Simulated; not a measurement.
# FeO3Ba, PBE +U: a self-consistent calculation at fixed positions

Program: an electronic-structure code (development build), plane waves with its own PAW datasets. The cell is strained, with displaced atoms. It was generated, and needn't be a real material.

## Input

Lengths are in Å, energies in eV and positions fractional. Keys for the starting density, mixing and convergence are left out.

```yaml
crystal:
  lattice:
    - [4.078056, -0.019238, -0.001268]
    - [-0.019238, 4.076614, 0.014]
    - [-0.001268, 0.014, 4.058142]
  atoms:
    - { symbol: Fe, position: [0.47667, 0.553153, 0.46284] }
    - { symbol: O, position: [0.527361, 0.45488, 0.980922] }
    - { symbol: O, position: [0.963553, 0.456888, 0.508328] }
    - { symbol: O, position: [0.526274, 0.031765, 0.467284] }
    - { symbol: Ba, position: [0.024262, 0.009075, 0.023693] }
kpoints:
  mp_grid: { grid: [5, 5, 5], shift: [0.5, 0.0, 0.5] }
magnetization:
  spin_polarized: true
scf:
  occupations: { method: fermi_dirac, width: 0.0404 }
hamiltonian:
  pseudopotentials: { kind: paw }
  xc: pbe
  hubbard:
    projectors: all-electron-ortho-atomic
    sites: [{ species: Fe, l: d, u_eff: 5.82 }]
basis:
  ecutwfc: 420
```

## Result

- Free energy: -12130.2890 eV per cell, -2426.0578 eV per atom (its zero depends on the PAW datasets)
- Energy extrapolated to zero smearing: -12130.2826 eV per cell
- Valence electrons: 44
- k-points at the start of the run: 63
- Spin: collinear
- Total spin moment of the cell: about 4.0 μB

Electrons near each atom are the smooth valence density's integral over a sphere (radii in Å: Fe 1.40, O 0.95, Ba 1.40). The spheres may overlap, only waves up to 11 Å⁻¹ are summed, and the values aren't ionic charges. The spin moments are the program's own, from other spheres that don't overlap.

| Atom | Electrons | Spin moment, μB |
|---|---|---|
| Fe 1 | 15.51 | 3.74 |
| O 2 | 5.58 | -0.04 |
| O 3 | 5.57 | -0.06 |
| O 4 | 5.60 | -0.02 |
| Ba 5 | 7.42 | 0.00 |

Eigenvalues of the Hubbard occupation matrices (spin up; spin down):

- Fe 1 3d: 0.96 0.96 0.99 1.00 1.00; 0.10 0.12 0.13 0.27 0.29

Long-wave Fourier components of the smooth valence density, as the integral over the cell of the density times exp(-iG·r), in electrons:

| h k l | d, Å | Re | Im |
|---|---|---|---|
| 1 0 0 | 4.078 | -12.5 | 0.25 |
| 0 1 0 | 4.076 | -11.5 | 0.00 |
| 0 0 1 | 4.058 | -12.2 | -3.91 |
| 1 -1 0 | 2.897 | 8.01 | 2.85 |
| 0 1 1 | 2.886 | 9.77 | -2.56 |
| 1 0 -1 | 2.877 | 9.64 | -2.50 |
| 1 0 1 | 2.876 | 8.77 | 2.73 |
| 1 1 0 | 2.869 | 10.1 | -2.74 |
| 0 1 -1 | 2.866 | 8.04 | -3.16 |
| 1 -1 -1 | 2.364 | 3.06 | -4.86 |
| 1 -1 1 | 2.352 | 5.30 | -7.41 |
| 1 1 1 | 2.348 | 2.75 | 0.76 |
| 1 1 -1 | 2.338 | 3.05 | 3.71 |
| 2 0 0 | 2.039 | 17.7 | 1.51 |

This state isn't known to be the ground state.
